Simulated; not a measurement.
# I8Mn2, r2SCAN: a self-consistent calculation at fixed positions

Program: an electronic-structure code (development build), plane waves with its own PAW datasets. The cell is a known structure type with other elements put in, at an estimated volume. It was generated, and needn't be a real material.

## Input

Lengths are in Å, energies in eV and positions fractional. Keys for the starting density, mixing and convergence are left out.

```yaml
crystal:
  lattice:
    - [0.0, 7.942573, 0.0]
    - [6.974224, -3.971286, 0.0]
    - [-0.643647, 3.971286, -7.14787]
  atoms:
    - { symbol: I, position: [0.1871, 0.2105, 0.8363] }
    - { symbol: I, position: [0.8129, 0.7895, 0.1637] }
    - { symbol: I, position: [0.2871, 0.7597, 0.1855] }
    - { symbol: I, position: [0.7129, 0.2403, 0.8145] }
    - { symbol: I, position: [0.2792, 0.7443, 0.6983] }
    - { symbol: I, position: [0.2332, 0.2557, 0.3017] }
    - { symbol: I, position: [0.7208, 0.2557, 0.3017] }
    - { symbol: I, position: [0.7668, 0.7443, 0.6983] }
    - { symbol: Mn, position: [0.27974, 0.0, 0.0] }
    - { symbol: Mn, position: [0.72026, 0.0, 0.0] }
kpoints:
  mp_grid: { grid: [3, 3, 3], shift: [0.0, 0.0, 0.5] }
magnetization:
  spin_polarized: false
scf:
  occupations: { method: fermi_dirac, width: 0.0795 }
  lower_state_search: "off"
hamiltonian:
  pseudopotentials: { kind: paw }
  xc: r2scan
basis:
  ecutwfc: 500
```

## Result

- Free energy: -68030.0513 eV per cell, -6803.0051 eV per atom (its zero depends on the PAW datasets)
- Energy extrapolated to zero smearing: -68029.8278 eV per cell
- Valence electrons: 166
- k-points at the start of the run: 10
- Spin: not polarised

Electrons near each atom are the smooth valence density's integral over a sphere (radii in Å: I 1.40, Mn 1.40). The spheres may overlap, only waves up to 11 Å⁻¹ are summed, and the values aren't ionic charges.

| Atom | Electrons |
|---|---|
| I 1 | 14.99 |
| I 2 | 14.99 |
| I 3 | 15.01 |
| I 4 | 15.01 |
| I 5 | 14.99 |
| I 6 | 14.99 |
| I 7 | 14.99 |
| I 8 | 14.99 |
| Mn 9 | 14.02 |
| Mn 10 | 14.02 |

Long-wave Fourier components of the smooth valence density, as its integral over the cell times exp(-iG·r), in electrons:

| h k l | d, Å | Re | Im |
|---|---|---|---|
| 0 0 1 | 7.148 | 35.9 | 0.00 |
| 0 1 0 | 6.946 | 34.7 | 0.00 |
| 1 0 0 | 6.322 | -2.75 | 0.00 |
| 1 -1 1 | 6.322 | -2.75 | 0.00 |
| 1 0 1 | 6.105 | -4.38 | 0.00 |
| 1 -1 0 | 6.105 | -4.38 | 0.00 |
| 0 1 -1 | 5.221 | 34.7 | 0.00 |
| 0 1 1 | 4.772 | 25.5 | 0.00 |
| 1 0 -1 | 4.004 | 1.65 | 0.00 |
| 1 -1 2 | 4.004 | 1.65 | 0.00 |
| 2 -1 1 | 3.971 | -21.7 | 0.00 |
| 1 1 0 | 3.932 | -0.76 | 0.00 |
| 1 -2 1 | 3.932 | -0.76 | 0.00 |
| 1 -1 -1 | 3.841 | -0.49 | 0.00 |

This state isn't known to be the ground state.
